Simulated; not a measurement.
# P10Li10Be10, r2SCAN: a self-consistent calculation at fixed positions

Program: an electronic-structure code (development build), plane waves with its own PAW datasets. The cell is a slab in vacuum. It was generated, and needn't be a real material.

## Input

Lengths are in Å, energies in eV and positions fractional. Keys for the starting density, mixing and convergence are left out.

```yaml
crystal:
  lattice:
    - [3.703657, 0.0, 0.0]
    - [0.045049, -3.617465, 0.0]
    - [0.0, 0.0, 44.89825665]
  atoms:
    - { symbol: P, position: [0.492334, 0.019796, 0.20555789] }
    - { symbol: P, position: [0.500484, 0.062113, 0.33894434] }
    - { symbol: P, position: [0.481781, 0.112205, 0.47137042] }
    - { symbol: P, position: [0.45362, 0.176831, 0.602156] }
    - { symbol: P, position: [0.459712, 0.2236, 0.73588887] }
    - { symbol: P, position: [0.98578, 0.526512, 0.26371756] }
    - { symbol: P, position: [0.98454, 0.577083, 0.3964547] }
    - { symbol: P, position: [0.980808, 0.631803, 0.52942218] }
    - { symbol: P, position: [0.960577, 0.710516, 0.66289659] }
    - { symbol: P, position: [0.950565, 0.730042, 0.7928415] }
    - { symbol: Li, position: [0.492719, 0.047521, 0.28101773] }
    - { symbol: Li, position: [0.473206, 0.102212, 0.41359073] }
    - { symbol: Li, position: [0.475205, 0.151036, 0.54542463] }
    - { symbol: Li, position: [0.451549, 0.202519, 0.67955108] }
    - { symbol: Li, position: [0.443673, 0.259672, 0.81068307] }
    - { symbol: Li, position: [0.998805, 0.484998, 0.18931693] }
    - { symbol: Li, position: [0.976386, 0.572318, 0.3206176] }
    - { symbol: Li, position: [0.969729, 0.621747, 0.45350528] }
    - { symbol: Li, position: [0.965245, 0.661268, 0.58409406] }
    - { symbol: Li, position: [0.97595, 0.709196, 0.71872563] }
    - { symbol: Be, position: [0.997598, 0.022565, 0.23601388] }
    - { symbol: Be, position: [0.979096, 0.071241, 0.36742066] }
    - { symbol: Be, position: [0.968243, 0.130258, 0.49954476] }
    - { symbol: Be, position: [0.964786, 0.202584, 0.63204883] }
    - { symbol: Be, position: [0.950002, 0.235885, 0.76497278] }
    - { symbol: Be, position: [0.516416, 0.51912, 0.2358706] }
    - { symbol: Be, position: [0.489065, 0.579997, 0.36644488] }
    - { symbol: Be, position: [0.473466, 0.640557, 0.49971434] }
    - { symbol: Be, position: [0.471905, 0.687311, 0.63098599] }
    - { symbol: Be, position: [0.459687, 0.747948, 0.76492744] }
kpoints:
  mp_grid: { grid: [5, 5, 1], shift: [0.5, 0.0, 0.0] }
magnetization:
  spin_polarized: false
scf:
  occupations: { method: gaussian, width: 0.0205 }
  lower_state_search: "off"
hamiltonian:
  pseudopotentials: { kind: paw }
  xc: r2scan
efield:
  axis: 3
  dipole_correction: true
basis:
  ecutwfc: 500
```

## Result

- Free energy: -10595.0377 eV per cell, -353.1679 eV per atom (its zero depends on the PAW datasets)
- Energy extrapolated to zero smearing: -10595.0377 eV per cell
- Valence electrons: 100
- k-points at the start of the run: 13
- Spin: not polarised

Electrons near each atom are the smooth valence density's integral over a sphere (radii in Å: P 1.39, Li 1.40, Be 1.31). The spheres may overlap, only waves up to 11 Å⁻¹ are summed, and the values aren't ionic charges.

| Atom | Electrons |
|---|---|
| P 1 | 4.69 |
| P 2 | 4.81 |
| P 3 | 4.80 |
| P 4 | 4.76 |
| P 5 | 4.78 |
| P 6 | 4.82 |
| P 7 | 4.76 |
| P 8 | 4.76 |
| P 9 | 4.70 |
| P 10 | 4.78 |
| Li 11 | 2.74 |
| Li 12 | 2.73 |
| Li 13 | 2.77 |
| Li 14 | 2.75 |
| Li 15 | 2.56 |
| Li 16 | 2.58 |
| Li 17 | 2.73 |
| Li 18 | 2.73 |
| Li 19 | 2.77 |
| Li 20 | 2.77 |
| Be 21 | 2.16 |
| Be 22 | 2.18 |
| Be 23 | 2.15 |
| Be 24 | 2.05 |
| Be 25 | 2.20 |
| Be 26 | 2.16 |
| Be 27 | 2.18 |
| Be 28 | 2.17 |
| Be 29 | 2.06 |
| Be 30 | 2.20 |

Long-wave Fourier components of the smooth valence density, as its integral over the cell times exp(-iG·r), in electrons:

| h k l | d, Å | Re | Im |
|---|---|---|---|
| 0 0 1 | 44.898 | -42.2 | -0.05 |
| 0 0 2 | 22.449 | -20.8 | 0.03 |
| 0 0 3 | 14.966 | 0.52 | -0.12 |
| 0 0 4 | 11.225 | 12.2 | -0.16 |
| 0 0 5 | 8.980 | 8.94 | 0.74 |
| 0 0 6 | 7.483 | -1.37 | -0.67 |
| 0 0 7 | 6.414 | -12.1 | 0.22 |
| 0 0 8 | 5.612 | 0.67 | 0.05 |
| 0 0 9 | 4.989 | 0.94 | -0.65 |
| 0 0 10 | 4.490 | 4.33 | 0.95 |
| 0 0 11 | 4.082 | 3.35 | -0.06 |
| 0 0 12 | 3.741 | -0.84 | -0.52 |
| 1 0 0 | 3.703 | 0.07 | 0.14 |
| 1 0 1 | 3.691 | 0.93 | -0.22 |

This state isn't known to be the ground state.
